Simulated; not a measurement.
# Ge3Mn3Ho3, LDA: a self-consistent calculation at fixed positions

Program: an electronic-structure code (development build), plane waves with its own PAW datasets. The cell is a known structure type with other elements put in, then strained and with its atoms displaced. It was generated, and needn't be a real material.

## Input

Lengths are in Å, energies in eV and positions fractional. Keys for the starting density, mixing and convergence are left out.

```yaml
crystal:
  lattice:
    - [3.380414, 6.004, 0.081874]
    - [-3.277737, 5.944719, 0.069798]
    - [0.007206, 0.052252, 4.097556]
  atoms:
    - { symbol: Ge, position: [0.329951, 0.327653, 0.004562] }
    - { symbol: Ge, position: [0.670156, 0.65724, 0.008737] }
    - { symbol: Mn, position: [0.233589, 0.770931, 0.984651] }
    - { symbol: Mn, position: [0.76034, 0.003975, 0.991466] }
    - { symbol: Mn, position: [0.991821, 0.230872, 0.011083] }
    - { symbol: Ge, position: [0.998602, 0.996982, 0.492964] }
    - { symbol: Ho, position: [0.579682, 0.408069, 0.495304] }
    - { symbol: Ho, position: [0.402831, 0.011406, 0.497135] }
    - { symbol: Ho, position: [0.996855, 0.581985, 0.466633] }
kpoints:
  mp_grid: { grid: [3, 3, 5], shift: [0.5, 0.0, 0.0] }
magnetization:
  spin_polarized: false
scf:
  occupations: { method: fermi_dirac }
  lower_state_search: "off"
hamiltonian:
  pseudopotentials: { kind: paw }
  xc: lda
basis:
  ecutwfc: 420
```

## Result

- Free energy: -57466.1329 eV per cell, -6385.1259 eV per atom (its zero depends on the PAW datasets)
- Energy extrapolated to zero smearing: -57465.0682 eV per cell
- Valence electrons: 150
- k-points at the start of the run: 23
- Spin: not polarised

Electrons near each atom are the smooth valence density's integral over a sphere (radii in Å: Ge 1.40, Mn 1.40, Ho 1.40). The spheres may overlap, only waves up to 11 Å⁻¹ are summed, and the values aren't ionic charges.

| Atom | Electrons |
|---|---|
| Ge 1 | 13.22 |
| Ge 2 | 13.16 |
| Mn 3 | 14.47 |
| Mn 4 | 14.47 |
| Mn 5 | 14.53 |
| Ge 6 | 13.28 |
| Ho 7 | 19.08 |
| Ho 8 | 19.08 |
| Ho 9 | 19.08 |

Long-wave Fourier components of the smooth valence density, as the integral over the cell of the density times exp(-iG·r), in electrons:

| h k l | d, Å | Re | Im |
|---|---|---|---|
| 1 1 0 | 5.972 | 3.19 | 0.23 |
| 1 0 0 | 5.859 | 3.42 | -0.50 |
| 0 1 0 | 5.772 | 3.58 | -3.02 |
| 0 0 1 | 4.096 | -0.43 | -4.65 |
| 2 1 0 | 3.444 | 2.92 | 7.31 |
| 1 1 1 | 3.419 | 3.51 | 2.10 |
| 1 2 0 | 3.391 | 6.44 | -6.66 |
| 1 0 1 | 3.382 | 4.08 | -1.52 |
| 0 1 1 | 3.356 | 2.78 | 4.36 |
| 1 1 -1 | 3.339 | 3.93 | -4.82 |
| 1 0 -1 | 3.333 | 2.30 | 4.74 |
| 1 -1 0 | 3.329 | 4.32 | -11.0 |
| 0 1 -1 | 3.326 | 3.50 | -2.44 |
| 2 2 0 | 2.986 | 17.9 | 0.08 |

This state isn't known to be the ground state. Spin polarisation was switched off, and a magnetic state may lie much lower.
